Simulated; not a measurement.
# B6Ir8Zn2Cd2Pd2, PBE: a self-consistent calculation at fixed positions

Program: an electronic-structure code (development build), plane waves with its own PAW datasets. The cell is a stack of two films. It was generated, and needn't be a real material.

## Input

Lengths are in Å, energies in eV and positions fractional. Keys for the starting density, mixing and convergence are left out.

```yaml
crystal:
  lattice:
    - [2.967118, -0.079512, 0.090379]
    - [0.079783, -2.957893, 0.018266]
    - [0.930648, -0.187455, 28.790059]
  atoms:
    - { symbol: B, position: [0.462624, 0.949188, 0.414076] }
    - { symbol: B, position: [0.456019, 0.963129, 0.241623] }
    - { symbol: Ir, position: [0.445365, 0.9387, 0.545695] }
    - { symbol: Ir, position: [0.46262, 0.985755, 0.109699] }
    - { symbol: B, position: [0.459775, 0.461224, 0.496785] }
    - { symbol: B, position: [0.44705, 0.473456, 0.160677] }
    - { symbol: Ir, position: [0.935606, 0.956923, 0.188374] }
    - { symbol: Ir, position: [0.954032, 0.974791, 0.46746] }
    - { symbol: Ir, position: [0.955776, 0.476343, 0.267785] }
    - { symbol: Ir, position: [0.937316, 0.446832, 0.389948] }
    - { symbol: Zn, position: [0.960614, 0.93527, 0.690264] }
    - { symbol: Ir, position: [0.43535, 0.465501, 0.625417] }
    - { symbol: Ir, position: [0.450295, 0.474861, 0.030273] }
    - { symbol: B, position: [0.968745, 0.95984, 0.059336] }
    - { symbol: B, position: [0.94418, 0.971214, 0.598906] }
    - { symbol: Zn, position: [0.458096, 0.953947, 0.327691] }
    - { symbol: Cd, position: [0.768594, 0.846656, 0.821185] }
    - { symbol: Cd, position: [0.818841, 0.831774, 0.949401] }
    - { symbol: Pd, position: [0.282556, 0.325012, 0.754655] }
    - { symbol: Pd, position: [0.299323, 0.339248, 0.885608] }
kpoints:
  mp_grid: { grid: [6, 6, 1], shift: [0.0, 0.0, 0.5] }
magnetization:
  spin_polarized: false
scf:
  occupations: { method: fermi_dirac }
  lower_state_search: "off"
hamiltonian:
  pseudopotentials: { kind: paw }
  xc: pbe
basis:
  ecutwfc: 420
```

## Result

- Free energy: -133512.1595 eV per cell, -6675.6080 eV per atom (its zero depends on the PAW datasets)
- Energy extrapolated to zero smearing: -133511.9904 eV per cell
- Valence electrons: 254
- k-points at the start of the run: 20
- Spin: not polarised

Electrons near each atom are the smooth valence density's integral over a sphere (radii in Å: B 1.15, Ir 1.40, Zn 1.40, Cd 1.40, Pd 1.40). The spheres may overlap, only waves up to 11 Å⁻¹ are summed, and the values aren't ionic charges.

| Atom | Electrons |
|---|---|
| B 1 | 3.39 |
| B 2 | 3.35 |
| Ir 3 | 16.57 |
| Ir 4 | 16.58 |
| B 5 | 3.39 |
| B 6 | 3.33 |
| Ir 7 | 16.59 |
| Ir 8 | 16.59 |
| Ir 9 | 16.31 |
| Ir 10 | 16.35 |
| Zn 11 | 11.34 |
| Ir 12 | 16.23 |
| Ir 13 | 16.15 |
| B 14 | 3.33 |
| B 15 | 3.28 |
| Zn 16 | 11.55 |
| Cd 17 | 18.94 |
| Cd 18 | 18.89 |
| Pd 19 | 17.27 |
| Pd 20 | 17.38 |

Long-wave Fourier components of the smooth valence density, as its integral over the cell times exp(-iG·r), in electrons:

| h k l | d, Å | Re | Im |
|---|---|---|---|
| 0 0 1 | 28.747 | 4.55 | 4.19 |
| 0 0 2 | 14.374 | -1.09 | 9.15 |
| 0 0 3 | 9.582 | -8.56 | 3.26 |
| 0 0 4 | 7.187 | -3.01 | -1.09 |
| 0 0 5 | 5.749 | 2.22 | -1.47 |
| 0 0 6 | 4.791 | -5.52 | 4.64 |
| 0 0 7 | 4.107 | -5.83 | -0.58 |
| 0 0 8 | 3.593 | -0.38 | -5.50 |
| 0 0 9 | 3.194 | -12.9 | 0.55 |
| 1 0 1 | 2.963 | -0.35 | -4.34 |
| 1 0 0 | 2.959 | -1.34 | 2.90 |
| 0 1 0 | 2.955 | 20.5 | 9.34 |
| 0 1 1 | 2.942 | -1.19 | 0.54 |
| 0 1 -1 | 2.936 | -6.18 | 9.47 |

This state isn't known to be the ground state.
